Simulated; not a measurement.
# Th4Se8, PBE: a self-consistent calculation at fixed positions

Program: an electronic-structure code (development build), plane waves with its own PAW datasets. The cell is a known structure type with other elements put in, then strained and with its atoms displaced. It was generated, and needn't be a real material.

## Input

Lengths are in Å, energies in eV and positions fractional. Keys for the starting density, mixing and convergence are left out.

```yaml
crystal:
  lattice:
    - [7.824007, -0.120779, -0.082478]
    - [-0.071018, 4.431376, -0.081216]
    - [-0.097777, -0.163744, 9.092155]
  atoms:
    - { symbol: Th, position: [0.261481, 0.237822, 0.141364] }
    - { symbol: Th, position: [0.233254, 0.752159, 0.611328] }
    - { symbol: Th, position: [0.729865, 0.26008, 0.373367] }
    - { symbol: Th, position: [0.787253, 0.741043, 0.889528] }
    - { symbol: Se, position: [0.849953, 0.213831, 0.054534] }
    - { symbol: Se, position: [0.631706, 0.729332, 0.595652] }
    - { symbol: Se, position: [0.36389, 0.190558, 0.425063] }
    - { symbol: Se, position: [0.144154, 0.786479, 0.930356] }
    - { symbol: Se, position: [0.951396, 0.228875, 0.684914] }
    - { symbol: Se, position: [0.531092, 0.674912, 0.152726] }
    - { symbol: Se, position: [0.514028, 0.243513, 0.842922] }
    - { symbol: Se, position: [0.029577, 0.794131, 0.336296] }
kpoints:
  mp_grid: { grid: [3, 4, 2], shift: [0.0, 0.0, 0.5] }
magnetization:
  spin_polarized: false
scf:
  occupations: { method: fermi_dirac }
  lower_state_search: "off"
hamiltonian:
  pseudopotentials: { kind: paw }
  xc: pbe
basis:
  ecutwfc: 420
```

## Result

- Free energy: -96705.4741 eV per cell, -8058.7895 eV per atom (its zero depends on the PAW datasets)
- Energy extrapolated to zero smearing: -96705.4646 eV per cell
- Valence electrons: 176
- k-points at the start of the run: 12
- Spin: not polarised

Electrons near each atom are the smooth valence density's integral over a sphere (radii in Å: Th 1.40, Se 1.40). The spheres may overlap, only waves up to 11 Å⁻¹ are summed, and the values aren't ionic charges.

| Atom | Electrons |
|---|---|
| Th 1 | 8.52 |
| Th 2 | 8.45 |
| Th 3 | 8.40 |
| Th 4 | 8.66 |
| Se 5 | 15.34 |
| Se 6 | 15.11 |
| Se 7 | 15.31 |
| Se 8 | 15.23 |
| Se 9 | 15.02 |
| Se 10 | 15.10 |
| Se 11 | 14.99 |
| Se 12 | 15.07 |

Long-wave Fourier components of the smooth valence density, as the integral over the cell of the density times exp(-iG·r), in electrons:

| h k l | d, Å | Re | Im |
|---|---|---|---|
| 0 0 1 | 9.086 | 4.65 | 2.18 |
| 1 0 0 | 7.820 | -1.22 | 5.84 |
| 1 0 -1 | 5.993 | 12.6 | 2.33 |
| 1 0 1 | 5.863 | -2.78 | 7.99 |
| 0 0 2 | 4.543 | 7.45 | 2.21 |
| 0 1 0 | 4.428 | 8.86 | -1.00 |
| 0 1 -1 | 4.039 | -6.09 | -2.42 |
| 1 0 -2 | 3.966 | -15.3 | -7.52 |
| 0 1 1 | 3.924 | 1.01 | -0.94 |
| 2 0 0 | 3.910 | 14.2 | -3.88 |
| 1 -1 0 | 3.907 | 5.16 | -11.4 |
| 1 0 2 | 3.891 | 12.4 | 2.85 |
| 1 1 0 | 3.801 | 17.9 | -2.80 |
| 2 0 -1 | 3.621 | -7.99 | -2.50 |

This state isn't known to be the ground state.
